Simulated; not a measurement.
# PdTb2Si4Al6, r2SCAN: a self-consistent calculation at fixed positions

Program: an electronic-structure code (development build), plane waves with its own PAW datasets. The cell is a known structure type with other elements put in, at an estimated volume. It was generated, and needn't be a real material.

## Input

Lengths are in Å, energies in eV and positions fractional. Keys for the starting density, mixing and convergence are left out.

```yaml
crystal:
  lattice:
    - [4.139031, 0.0, 0.0]
    - [-2.069515, 3.58451, 0.0]
    - [-2.069515, 1.194837, 16.933565]
  atoms:
    - { symbol: Pd, position: [0.0, 0.0, 0.0] }
    - { symbol: Tb, position: [0.43357, 0.56643, 0.30081] }
    - { symbol: Tb, position: [0.56643, 0.43357, 0.69919] }
    - { symbol: Si, position: [0.13491, 0.86509, 0.40473] }
    - { symbol: Si, position: [0.86509, 0.13491, 0.59527] }
    - { symbol: Al, position: [0.68206, 0.31794, 0.04608] }
    - { symbol: Al, position: [0.31794, 0.68206, 0.95392] }
    - { symbol: Al, position: [0.81494, 0.18506, 0.44472] }
    - { symbol: Al, position: [0.18506, 0.81494, 0.55528] }
    - { symbol: Si, position: [0.73371, 0.26629, 0.20103] }
    - { symbol: Si, position: [0.26629, 0.73371, 0.79897] }
    - { symbol: Al, position: [0.04996, 0.95004, 0.14988] }
    - { symbol: Al, position: [0.95004, 0.04996, 0.85012] }
kpoints:
  mp_grid: { grid: [5, 5, 1], shift: [0.0, 0.0, 0.0] }
magnetization:
  spin_polarized: false
scf:
  occupations: { method: fermi_dirac, width: 0.0445 }
hamiltonian:
  pseudopotentials: { kind: paw }
  xc: r2scan
basis:
  ecutwfc: 500
```

## Result

- Free energy: -32693.4999 eV per cell, -2514.8846 eV per atom (its zero depends on the PAW datasets)
- Energy extrapolated to zero smearing: -32693.4602 eV per cell
- Valence electrons: 90
- k-points at the start of the run: 9
- Spin: not polarised

Electrons near each atom are the smooth valence density's integral over a sphere (radii in Å: Pd 1.40, Tb 1.40, Si 1.40, Al 1.40). The spheres may overlap, only waves up to 11 Å⁻¹ are summed, and the values aren't ionic charges.

| Atom | Electrons |
|---|---|
| Pd 1 | 17.78 |
| Tb 2 | 16.82 |
| Tb 3 | 16.82 |
| Si 4 | 3.58 |
| Si 5 | 3.58 |
| Al 6 | 2.26 |
| Al 7 | 2.26 |
| Al 8 | 2.21 |
| Al 9 | 2.21 |
| Si 10 | 3.51 |
| Si 11 | 3.51 |
| Al 12 | 2.16 |
| Al 13 | 2.16 |

Long-wave Fourier components of the smooth valence density, as its integral over the cell times exp(-iG·r), in electrons:

| h k l | d, Å | Re | Im |
|---|---|---|---|
| 0 0 1 | 16.934 | 5.49 | 0.00 |
| 0 0 2 | 8.467 | -7.95 | 0.00 |
| 0 0 3 | 5.644 | 35.8 | 0.00 |
| 0 0 4 | 4.233 | 20.4 | 0.00 |
| 0 1 0 | 3.576 | -7.06 | 0.00 |
| 1 0 0 | 3.576 | -7.06 | 0.00 |
| 1 -1 -1 | 3.576 | -7.07 | 0.00 |
| 1 0 -1 | 3.549 | 25.9 | 0.00 |
| 0 1 1 | 3.549 | 25.9 | 0.00 |
| 1 -1 0 | 3.549 | 25.9 | 0.00 |
| 1 0 1 | 3.450 | 10.4 | 0.00 |
| 0 1 -1 | 3.450 | 10.4 | 0.00 |
| 1 -1 -2 | 3.450 | 10.5 | 0.00 |
| 0 0 5 | 3.387 | -5.99 | 0.00 |

This state isn't known to be the ground state.
